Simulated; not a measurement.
# Tl3Lu, PBE: a self-consistent calculation at fixed positions

Program: an electronic-structure code (development build), plane waves with its own PAW datasets. The cell matches entry 1538927 of the Crystallography Open Database, at 1.029 times its volume per atom.

## Input

Lengths are in Å, energies in eV and positions fractional. Keys for the starting density, mixing and convergence are left out.

```yaml
crystal:
  lattice:
    - [4.697943, 0.0, 0.0]
    - [0.0, 4.697943, 0.0]
    - [0.0, 0.0, 4.697943]
  atoms:
    - { symbol: Tl, position: [0.0, 0.5, 0.5] }
    - { symbol: Tl, position: [0.5, 0.0, 0.5] }
    - { symbol: Tl, position: [0.5, 0.5, 0.0] }
    - { symbol: Lu, position: [0.0, 0.0, 0.0] }
kpoints:
  mp_grid: { grid: [4, 4, 4], shift: [0.5, 0.5, 0.5] }
magnetization:
  spin_polarized: false
scf:
  occupations: { method: fermi_dirac }
  lower_state_search: "off"
hamiltonian:
  pseudopotentials: { kind: paw }
  xc: pbe
basis:
  ecutwfc: 420
```

## Result

- Free energy: -49065.1845 eV per cell, -12266.2961 eV per atom (its zero depends on the PAW datasets)
- Energy extrapolated to zero smearing: -49065.1330 eV per cell
- Valence electrons: 64
- k-points at the start of the run: 4
- Spin: not polarised

Electrons near each atom are the smooth valence density's integral over a sphere (radii in Å: Tl 1.40, Lu 1.40). The spheres may overlap, only waves up to 11 Å⁻¹ are summed, and the values aren't ionic charges.

| Atom | Electrons |
|---|---|
| Tl 1 | 11.33 |
| Tl 2 | 11.33 |
| Tl 3 | 11.33 |
| Lu 4 | 22.75 |

Long-wave Fourier components of the smooth valence density, as its integral over the cell times exp(-iG·r), in electrons:

| h k l | d, Å | Re | Im |
|---|---|---|---|
| 0 0 1 | 4.698 | 11.1 | 0.00 |
| 0 1 0 | 4.698 | 11.1 | 0.00 |
| 1 0 0 | 4.698 | 11.1 | 0.00 |
| 0 1 1 | 3.322 | 10.4 | 0.00 |
| 0 1 -1 | 3.322 | 10.4 | 0.00 |
| 1 0 1 | 3.322 | 10.4 | 0.00 |
| 1 0 -1 | 3.322 | 10.4 | 0.00 |
| 1 1 0 | 3.322 | 10.4 | 0.00 |
| 1 -1 0 | 3.322 | 10.4 | 0.00 |
| 1 1 1 | 2.712 | 34.4 | 0.00 |
| 1 1 -1 | 2.712 | 34.4 | 0.00 |
| 1 -1 1 | 2.712 | 34.4 | 0.00 |
| 1 -1 -1 | 2.712 | 34.4 | 0.00 |
| 0 0 2 | 2.349 | 29.5 | 0.00 |

This state isn't known to be the ground state.
